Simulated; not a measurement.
# O8H4In4, r2SCAN: a self-consistent calculation at fixed positions

Program: an electronic-structure code (development build), plane waves with its own PAW datasets. The cell is a known structure type with other elements put in, at an estimated volume, with no exact symmetry. It was generated, and needn't be a real material.

## Input

Lengths are in Å, energies in eV and positions fractional. Keys for the starting density, mixing and convergence are left out.

```yaml
crystal:
  lattice:
    - [4.83513474, 0.00035016, -0.05331975]
    - [0.00075917, 10.58444556, -0.03169576]
    - [-0.03501877, -0.00961388, 3.1175312]
  atoms:
    - { symbol: O, position: [0.701972, 0.191839, 0.262799] }
    - { symbol: O, position: [0.277832, 0.802992, 0.759649] }
    - { symbol: O, position: [0.224837, 0.314969, 0.754894] }
    - { symbol: O, position: [0.799071, 0.69793, 0.255705] }
    - { symbol: H, position: [0.415168, 0.085657, 0.251912] }
    - { symbol: H, position: [0.603357, 0.913574, 0.757648] }
    - { symbol: H, position: [0.91219, 0.417563, 0.741604] }
    - { symbol: H, position: [0.107747, 0.58275, 0.259223] }
    - { symbol: In, position: [0.033283, 0.853755, 0.269157] }
    - { symbol: In, position: [0.960866, 0.150762, 0.74655] }
    - { symbol: In, position: [0.564914, 0.641109, 0.754917] }
    - { symbol: In, position: [0.439363, 0.357458, 0.25598] }
    - { symbol: O, position: [0.190502, 0.04664, 0.25289] }
    - { symbol: O, position: [0.819526, 0.945114, 0.743605] }
    - { symbol: O, position: [0.704092, 0.444991, 0.733651] }
    - { symbol: O, position: [0.284703, 0.554922, 0.208871] }
kpoints:
  mp_grid: { grid: [4, 2, 6], shift: [0.5, 0.5, 0.0] }
magnetization:
  spin_polarized: false
scf:
  occupations: { method: fermi_dirac }
  lower_state_search: "off"
hamiltonian:
  pseudopotentials: { kind: paw }
  xc: r2scan
basis:
  ecutwfc: 500
```

## Result

- Free energy: -27061.3546 eV per cell, -1691.3347 eV per atom (its zero depends on the PAW datasets)
- Energy extrapolated to zero smearing: -27061.3546 eV per cell
- Valence electrons: 104
- k-points at the start of the run: 24
- Spin: not polarised

Electrons near each atom are the smooth valence density's integral over a sphere (radii in Å: O 0.95, H 0.66, In 1.40). The spheres may overlap, only waves up to 11 Å⁻¹ are summed, and the values aren't ionic charges.

| Atom | Electrons |
|---|---|
| O 1 | 5.77 |
| O 2 | 5.78 |
| O 3 | 5.88 |
| O 4 | 5.84 |
| H 5 | 0.68 |
| H 6 | 0.76 |
| H 7 | 0.86 |
| H 8 | 1.18 |
| In 9 | 12.08 |
| In 10 | 11.76 |
| In 11 | 11.78 |
| In 12 | 12.06 |
| O 13 | 5.79 |
| O 14 | 5.87 |
| O 15 | 5.87 |
| O 16 | 5.96 |

Long-wave Fourier components of the smooth valence density, as the integral over the cell of the density times exp(-iG·r), in electrons:

| h k l | d, Å | Re | Im |
|---|---|---|---|
| 0 1 0 | 10.584 | -0.90 | 0.32 |
| 0 2 0 | 5.292 | -8.38 | 1.01 |
| 1 0 0 | 4.834 | 2.51 | -0.04 |
| 1 1 0 | 4.397 | 23.5 | 2.30 |
| 1 -1 0 | 4.397 | 26.8 | -1.20 |
| 1 2 0 | 3.569 | 9.91 | -0.30 |
| 1 -2 0 | 3.569 | -10.4 | -1.14 |
| 0 3 0 | 3.528 | -0.08 | -0.17 |
| 0 0 1 | 3.117 | -0.86 | 0.18 |
| 0 1 -1 | 2.995 | -1.98 | 1.49 |
| 0 1 1 | 2.985 | -1.00 | -0.17 |
| 1 3 0 | 2.850 | -19.6 | -0.95 |
| 1 -3 0 | 2.850 | -17.3 | -1.73 |
| 0 2 -1 | 2.693 | -2.94 | -1.35 |

This state isn't known to be the ground state.
